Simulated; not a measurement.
# PdRb2I6, B3LYP5: a self-consistent calculation at fixed positions

Program: an electronic-structure code (development build), plane waves with its own PAW datasets. The cell is a known structure type with other elements put in, at an estimated volume. It was generated, and needn't be a real material.

## Input

Lengths are in Å, energies in eV and positions fractional. Keys for the starting density, mixing and convergence are left out.

```yaml
crystal:
  lattice:
    - [0.0, 5.705694, 5.705694]
    - [5.705694, 0.0, 5.705694]
    - [5.705694, 5.705694, 0.0]
  atoms:
    - { symbol: Pd, position: [0.0, 0.0, 0.0] }
    - { symbol: Rb, position: [0.25, 0.25, 0.25] }
    - { symbol: Rb, position: [0.75, 0.75, 0.75] }
    - { symbol: I, position: [0.76201, 0.23799, 0.23799] }
    - { symbol: I, position: [0.23799, 0.76201, 0.23799] }
    - { symbol: I, position: [0.23799, 0.76201, 0.76201] }
    - { symbol: I, position: [0.76201, 0.23799, 0.76201] }
    - { symbol: I, position: [0.23799, 0.23799, 0.76201] }
    - { symbol: I, position: [0.76201, 0.76201, 0.23799] }
kpoints:
  mp_grid: { grid: [2, 2, 2], shift: [0, 0, 0] }
magnetization:
  spin_polarized: false
scf:
  occupations: { method: fermi_dirac }
hamiltonian:
  pseudopotentials: { kind: paw }
  xc: b3lyp5
basis:
  ecutwfc: 420
```

## Result

The hybrid ran on the mesh above. Its free energy and density were then corrected to a 3×3×3 mesh, by adding the change that a BLYP run showed between the two meshes.

- Free energy: -58672.8898 eV per cell, -6519.2100 eV per atom (its zero depends on the PAW datasets)
- Valence electrons: 138
- k-points at the start of the run: 3
- Spin: not polarised

Electrons near each atom are the smooth valence density's integral over a sphere (radii in Å: Pd 1.40, Rb 1.40, I 1.40). The spheres may overlap, only waves up to 11 Å⁻¹ are summed, and the values aren't ionic charges.

| Atom | Electrons |
|---|---|
| Pd 1 | 17.21 |
| Rb 2 | 7.43 |
| Rb 3 | 7.43 |
| I 4 | 15.09 |
| I 5 | 15.09 |
| I 6 | 15.09 |
| I 7 | 15.09 |
| I 8 | 15.09 |
| I 9 | 15.09 |

Long-wave Fourier components of the smooth valence density, as its integral over the cell times exp(-iG·r), in electrons:

| h k l | d, Å | Re | Im |
|---|---|---|---|
| 0 0 1 | 6.588 | 23.0 | 0.00 |
| 0 1 0 | 6.588 | 23.0 | 0.00 |
| 1 0 0 | 6.588 | 23.0 | 0.00 |
| 1 1 1 | 6.588 | 23.0 | 0.00 |
| 0 1 1 | 5.706 | 31.0 | 0.00 |
| 1 0 1 | 5.706 | 31.0 | 0.00 |
| 1 1 0 | 5.706 | 31.0 | 0.00 |
| 0 1 -1 | 4.035 | 0.32 | 0.00 |
| 1 0 -1 | 4.035 | 0.32 | 0.00 |
| 1 1 2 | 4.035 | 0.32 | 0.00 |
| 1 2 1 | 4.035 | 0.32 | 0.00 |
| 1 -1 0 | 4.035 | 0.32 | 0.00 |
| 2 1 1 | 4.035 | 0.32 | 0.00 |
| 0 1 2 | 3.441 | 11.1 | 0.00 |

This state isn't known to be the ground state.
